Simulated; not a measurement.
# Ag4Ga4Se8S, LDA: a self-consistent calculation at fixed positions

Program: an electronic-structure code (development build), plane waves with its own PAW datasets. The cell is a crystal's, with a point defect. It was generated, and needn't be a real material.

## Input

Lengths are in Å, energies in eV and positions fractional. Keys for the starting density, mixing and convergence are left out.

```yaml
crystal:
  lattice:
    - [-3.090379, 9.520362, 5.776318]
    - [6.259945, 0.040986, -0.02403]
    - [3.172351, 3.180962, -5.743682]
  atoms:
    - { symbol: Ag, position: [0.00017, 0.003461, 0.996346] }
    - { symbol: Ag, position: [0.50216, 0.005266, 0.494233] }
    - { symbol: Ag, position: [0.373562, 0.253673, 0.872089] }
    - { symbol: Ag, position: [0.878669, 0.247489, 0.378199] }
    - { symbol: Ga, position: [0.250218, 0.504271, 0.240263] }
    - { symbol: Ga, position: [0.752979, 0.512618, 0.747694] }
    - { symbol: Ga, position: [0.130937, 0.749486, 0.631462] }
    - { symbol: Ga, position: [0.621437, 0.75271, 0.127303] }
    - { symbol: Se, position: [0.187896, 0.393445, 0.945016] }
    - { symbol: Se, position: [0.683807, 0.389608, 0.441258] }
    - { symbol: Se, position: [0.302348, 0.129071, 0.555511] }
    - { symbol: Se, position: [0.797064, 0.119938, 0.05524] }
    - { symbol: Se, position: [0.436143, 0.855821, 0.185685] }
    - { symbol: Se, position: [0.935503, 0.848744, 0.697053] }
    - { symbol: Se, position: [0.071133, 0.622165, 0.325893] }
    - { symbol: Se, position: [0.573382, 0.626033, 0.831258] }
    - { symbol: S, position: [0.610845, 0.216202, 0.106515] }
kpoints:
  mp_grid: { grid: [2, 4, 3], shift: [0.0, 0.5, 0.0] }
magnetization:
  spin_polarized: false
scf:
  occupations: { method: fermi_dirac }
  lower_state_search: "off"
hamiltonian:
  pseudopotentials: { kind: paw }
  xc: lda
basis:
  ecutwfc: 420
```

## Result

- Free energy: -88597.2520 eV per cell, -5211.6031 eV per atom (its zero depends on the PAW datasets)
- Energy extrapolated to zero smearing: -88597.1694 eV per cell
- Valence electrons: 262
- k-points at the start of the run: 12
- Spin: not polarised

Electrons near each atom are the smooth valence density's integral over a sphere (radii in Å: Ag 1.40, Ga 1.40, Se 1.40, S 1.32). The spheres may overlap, only waves up to 11 Å⁻¹ are summed, and the values aren't ionic charges.

| Atom | Electrons |
|---|---|
| Ag 1 | 17.96 |
| Ag 2 | 17.97 |
| Ag 3 | 17.98 |
| Ag 4 | 17.94 |
| Ga 5 | 11.92 |
| Ga 6 | 11.91 |
| Ga 7 | 11.83 |
| Ga 8 | 11.94 |
| Se 9 | 14.97 |
| Se 10 | 14.92 |
| Se 11 | 14.94 |
| Se 12 | 14.96 |
| Se 13 | 15.00 |
| Se 14 | 14.95 |
| Se 15 | 14.93 |
| Se 16 | 14.96 |
| S 17 | 5.23 |

Long-wave Fourier components of the smooth valence density, as its integral over the cell times exp(-iG·r), in electrons:

| h k l | d, Å | Re | Im |
|---|---|---|---|
| 1 0 0 | 11.138 | -4.96 | 3.10 |
| 0 0 1 | 6.540 | 5.65 | -2.81 |
| 1 0 -1 | 5.740 | -4.61 | -2.46 |
| 2 0 0 | 5.569 | 6.06 | 0.31 |
| 1 0 1 | 5.544 | 4.39 | -0.46 |
| 1 -1 -1 | 5.513 | 3.64 | -10.5 |
| 0 1 1 | 5.487 | -3.13 | -2.16 |
| 0 1 0 | 5.478 | 6.53 | -10.1 |
| 1 -1 0 | 5.416 | -3.08 | -1.60 |
| 1 1 0 | 4.532 | 0.16 | 5.52 |
| 2 -1 -1 | 4.532 | 4.34 | 0.74 |
| 1 1 1 | 4.487 | 3.55 | 1.43 |
| 2 -1 0 | 4.429 | 4.43 | 0.76 |
| 2 0 -1 | 4.325 | 3.94 | -1.17 |

This state isn't known to be the ground state.
